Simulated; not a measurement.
# IrScSr2O6, PBE: a self-consistent calculation at fixed positions

Program: an electronic-structure code (development build), plane waves with its own PAW datasets. The cell is a known structure type with other elements put in, at an estimated volume. It was generated, and needn't be a real material.

## Input

Lengths are in Å, energies in eV and positions fractional. Keys for the starting density, mixing and convergence are left out.

```yaml
crystal:
  lattice:
    - [0.0, 4.0440163, 4.0440163]
    - [4.0440163, 0.0, 4.0440163]
    - [4.0440163, 4.0440163, 0.0]
  atoms:
    - { symbol: Ir, position: [0.0, 0.0, 0.0], spin: -0.07 }
    - { symbol: Sc, position: [0.5, 0.5, 0.5] }
    - { symbol: Sr, position: [0.25, 0.25, 0.25] }
    - { symbol: Sr, position: [0.75, 0.75, 0.75] }
    - { symbol: O, position: [0.762115659, 0.237884341, 0.237884341] }
    - { symbol: O, position: [0.237884341, 0.762115659, 0.762115659] }
    - { symbol: O, position: [0.237884341, 0.762115659, 0.237884341] }
    - { symbol: O, position: [0.762115659, 0.237884341, 0.762115659] }
    - { symbol: O, position: [0.237884341, 0.237884341, 0.762115659] }
    - { symbol: O, position: [0.762115659, 0.762115659, 0.237884341] }
kpoints:
  mp_grid: { grid: [4, 4, 4], shift: [0.0, 0.0, 0.0] }
magnetization:
  spin_polarized: true
scf:
  occupations: { method: fermi_dirac, width: 0.0845 }
hamiltonian:
  pseudopotentials: { kind: paw }
  xc: pbe
basis:
  ecutwfc: 420
```

## Result

- Free energy: -24572.9915 eV per cell, -2457.2992 eV per atom (its zero depends on the PAW datasets)
- Energy extrapolated to zero smearing: -24572.9367 eV per cell
- Valence electrons: 84
- k-points at the start of the run: 8
- Spin: collinear
- Total spin moment of the cell: about -1.4 μB

Electrons near each atom are the smooth valence density's integral over a sphere (radii in Å: Ir 1.40, Sc 1.40, Sr 1.40, O 0.95). The spheres may overlap, only waves up to 11 Å⁻¹ are summed, and the values aren't ionic charges. The spin moments are the program's own, from other spheres that don't overlap.

| Atom | Electrons | Spin moment, μB |
|---|---|---|
| Ir 1 | 17.01 | -0.56 |
| Sc 2 | 9.99 | 0.01 |
| Sr 3 | 7.99 | 0.00 |
| Sr 4 | 7.99 | 0.00 |
| O 5 | 5.72 | -0.08 |
| O 6 | 5.72 | -0.08 |
| O 7 | 5.72 | -0.08 |
| O 8 | 5.72 | -0.08 |
| O 9 | 5.72 | -0.08 |
| O 10 | 5.72 | -0.08 |

Long-wave Fourier components of the smooth valence density, as the integral over the cell of the density times exp(-iG·r), in electrons:

| h k l | d, Å | Re | Im |
|---|---|---|---|
| 0 0 1 | 4.670 | 7.22 | 0.00 |
| 0 1 0 | 4.670 | 7.22 | 0.00 |
| 1 0 0 | 4.670 | 7.22 | 0.00 |
| 1 1 1 | 4.670 | 7.22 | 0.00 |
| 0 1 1 | 4.044 | 18.0 | 0.00 |
| 1 0 1 | 4.044 | 18.0 | 0.00 |
| 1 1 0 | 4.044 | 18.0 | 0.00 |
| 0 1 -1 | 2.860 | 15.4 | 0.00 |
| 1 0 -1 | 2.860 | 15.4 | 0.00 |
| 1 1 2 | 2.860 | 15.4 | 0.00 |
| 1 2 1 | 2.860 | 15.4 | 0.00 |
| 1 -1 0 | 2.860 | 15.4 | 0.00 |
| 2 1 1 | 2.860 | 15.4 | 0.00 |
| 0 1 2 | 2.439 | 1.99 | 0.00 |

This state isn't known to be the ground state.
